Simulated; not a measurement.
# O6Ba2MoCo, LDA: a self-consistent calculation at fixed positions

Program: an electronic-structure code (development build), plane waves with its own PAW datasets. The cell is a slab in vacuum. It was generated, and needn't be a real material.

## Input

Lengths are in Å, energies in eV and positions fractional. Keys for the starting density, mixing and convergence are left out.

```yaml
crystal:
  lattice:
    - [5.61061, 0.0, 0.0]
    - [-2.919519, -5.05451, 0.0]
    - [0.0, 0.0, 20.35184899]
  atoms:
    - { symbol: O, position: [0.41117, 0.163548, 0.4713596] }
    - { symbol: O, position: [0.838071, 0.126461, 0.47200479] }
    - { symbol: O, position: [0.97792, 0.454366, 0.57473263] }
    - { symbol: O, position: [0.534224, 0.462524, 0.58166447] }
    - { symbol: O, position: [0.505075, 0.968385, 0.58024119] }
    - { symbol: O, position: [0.863112, 0.615801, 0.48232026] }
    - { symbol: Ba, position: [0.381273, 0.623764, 0.47162125] }
    - { symbol: Ba, position: [0.008997, 0.9421, 0.58234753] }
    - { symbol: Mo, position: [0.691954, 0.313976, 0.53098912] }
    - { symbol: Co, position: [0.002343, 0.924582, 0.41765247] }
kpoints:
  mp_grid: { grid: [4, 4, 1], shift: [0.0, 0.5, 0.0] }
magnetization:
  spin_polarized: false
scf:
  occupations: { method: gaussian, width: 0.1464 }
  lower_state_search: "off"
hamiltonian:
  pseudopotentials: { kind: paw }
  xc: lda
efield:
  axis: 3
  dipole_correction: true
  amplitude: -0.107
basis:
  ecutwfc: 420
```

## Result

- Free energy: -24795.7799 eV per cell, -2479.5780 eV per atom (its zero depends on the PAW datasets)
- Energy extrapolated to zero smearing: -24795.6825 eV per cell
- Valence electrons: 87
- k-points at the start of the run: 8
- Spin: not polarised

Electrons near each atom are the smooth valence density's integral over a sphere (radii in Å: O 0.95, Ba 1.40, Mo 1.40, Co 1.39). The spheres may overlap, only waves up to 11 Å⁻¹ are summed, and the values aren't ionic charges.

| Atom | Electrons |
|---|---|
| O 1 | 5.66 |
| O 2 | 5.57 |
| O 3 | 5.86 |
| O 4 | 5.66 |
| O 5 | 5.56 |
| O 6 | 5.75 |
| Ba 7 | 7.38 |
| Ba 8 | 7.37 |
| Mo 9 | 14.84 |
| Co 10 | 16.14 |

Long-wave Fourier components of the smooth valence density, as its integral over the cell times exp(-iG·r), in electrons:

| h k l | d, Å | Re | Im |
|---|---|---|---|
| 0 0 1 | 20.352 | -79.7 | 3.24 |
| 0 0 2 | 10.176 | 60.1 | -4.92 |
| 0 0 3 | 6.784 | -34.1 | 4.22 |
| 0 0 4 | 5.088 | 9.06 | -1.42 |
| 0 1 0 | 5.054 | 7.91 | -3.08 |
| 1 -1 0 | 4.952 | 4.48 | -16.5 |
| 0 1 1 | 4.905 | -1.52 | -3.02 |
| 0 1 -1 | 4.905 | -10.6 | 10.6 |
| 1 0 0 | 4.858 | 8.83 | 13.1 |
| 1 -1 1 | 4.812 | -3.00 | 7.45 |
| 1 -1 -1 | 4.812 | -2.59 | 22.7 |
| 1 0 1 | 4.726 | -9.78 | -19.9 |
| 1 0 -1 | 4.726 | -4.36 | -5.46 |
| 0 1 2 | 4.527 | -6.84 | 6.39 |

This state isn't known to be the ground state.
